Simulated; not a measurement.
# Cd2Br6Ga2, r2SCAN: a self-consistent calculation at fixed positions

Program: an electronic-structure code (development build), plane waves with its own PAW datasets. The cell is a known structure type with other elements put in, then strained and with its atoms displaced. It was generated, and needn't be a real material.

## Input

Lengths are in Å, energies in eV and positions fractional. Keys for the starting density, mixing and convergence are left out.

```yaml
crystal:
  lattice:
    - [3.356573, 5.641526, 0.187915]
    - [-3.175332, 5.536886, 0.140076]
    - [0.041115, 0.162749, 5.649189]
  atoms:
    - { symbol: Cd, position: [0.953851, 0.013522, 0.021426] }
    - { symbol: Cd, position: [0.984954, 0.012998, 0.453986] }
    - { symbol: Br, position: [0.191672, 0.619523, 0.19999] }
    - { symbol: Br, position: [0.404011, 0.796386, 0.732975] }
    - { symbol: Br, position: [0.201, 0.184628, 0.214559] }
    - { symbol: Br, position: [0.82016, 0.357016, 0.762002] }
    - { symbol: Br, position: [0.622624, 0.199321, 0.235225] }
    - { symbol: Br, position: [0.789548, 0.839368, 0.705461] }
    - { symbol: Ga, position: [0.693709, 0.664728, 0.195739] }
    - { symbol: Ga, position: [0.295685, 0.34814, 0.749523] }
kpoints:
  mp_grid: { grid: [3, 3, 3], shift: [0.5, 0.5, 0.0] }
magnetization:
  spin_polarized: false
scf:
  occupations: { method: cold, width: 0.0327 }
  lower_state_search: "off"
hamiltonian:
  pseudopotentials: { kind: paw }
  xc: r2scan
basis:
  ecutwfc: 500
```

## Result

- Free energy: -40872.9166 eV per cell, -4087.2917 eV per atom (its zero depends on the PAW datasets)
- Energy extrapolated to zero smearing: -40872.9166 eV per cell
- Valence electrons: 108
- k-points at the start of the run: 14
- Spin: not polarised

Electrons near each atom are the smooth valence density's integral over a sphere (radii in Å: Cd 1.40, Br 1.40, Ga 1.40). The spheres may overlap, only waves up to 11 Å⁻¹ are summed, and the values aren't ionic charges.

| Atom | Electrons |
|---|---|
| Cd 1 | 19.39 |
| Cd 2 | 19.13 |
| Br 3 | 6.37 |
| Br 4 | 6.24 |
| Br 5 | 6.33 |
| Br 6 | 6.38 |
| Br 7 | 6.57 |
| Br 8 | 6.35 |
| Ga 9 | 11.54 |
| Ga 10 | 11.54 |

Long-wave Fourier components of the smooth valence density, as its integral over the cell times exp(-iG·r), in electrons:

| h k l | d, Å | Re | Im |
|---|---|---|---|
| 1 0 0 | 5.715 | 26.0 | 7.00 |
| 0 0 1 | 5.642 | 6.01 | -6.42 |
| 1 1 0 | 5.580 | 21.1 | 4.04 |
| 0 1 0 | 5.559 | 23.5 | -3.21 |
| 1 0 1 | 4.100 | 9.20 | -2.68 |
| 1 1 1 | 4.087 | -6.39 | -6.20 |
| 0 1 1 | 3.995 | 4.21 | -5.98 |
| 1 0 -1 | 3.935 | -10.3 | 10.2 |
| 0 1 -1 | 3.925 | -9.50 | 7.65 |
| 1 1 -1 | 3.857 | 4.38 | 7.04 |
| 2 1 0 | 3.277 | 39.1 | 9.78 |
| 1 -1 0 | 3.264 | 39.8 | 11.0 |
| 1 2 0 | 3.189 | 40.5 | -0.45 |
| 2 1 1 | 2.907 | -1.83 | -0.21 |

This state isn't known to be the ground state.
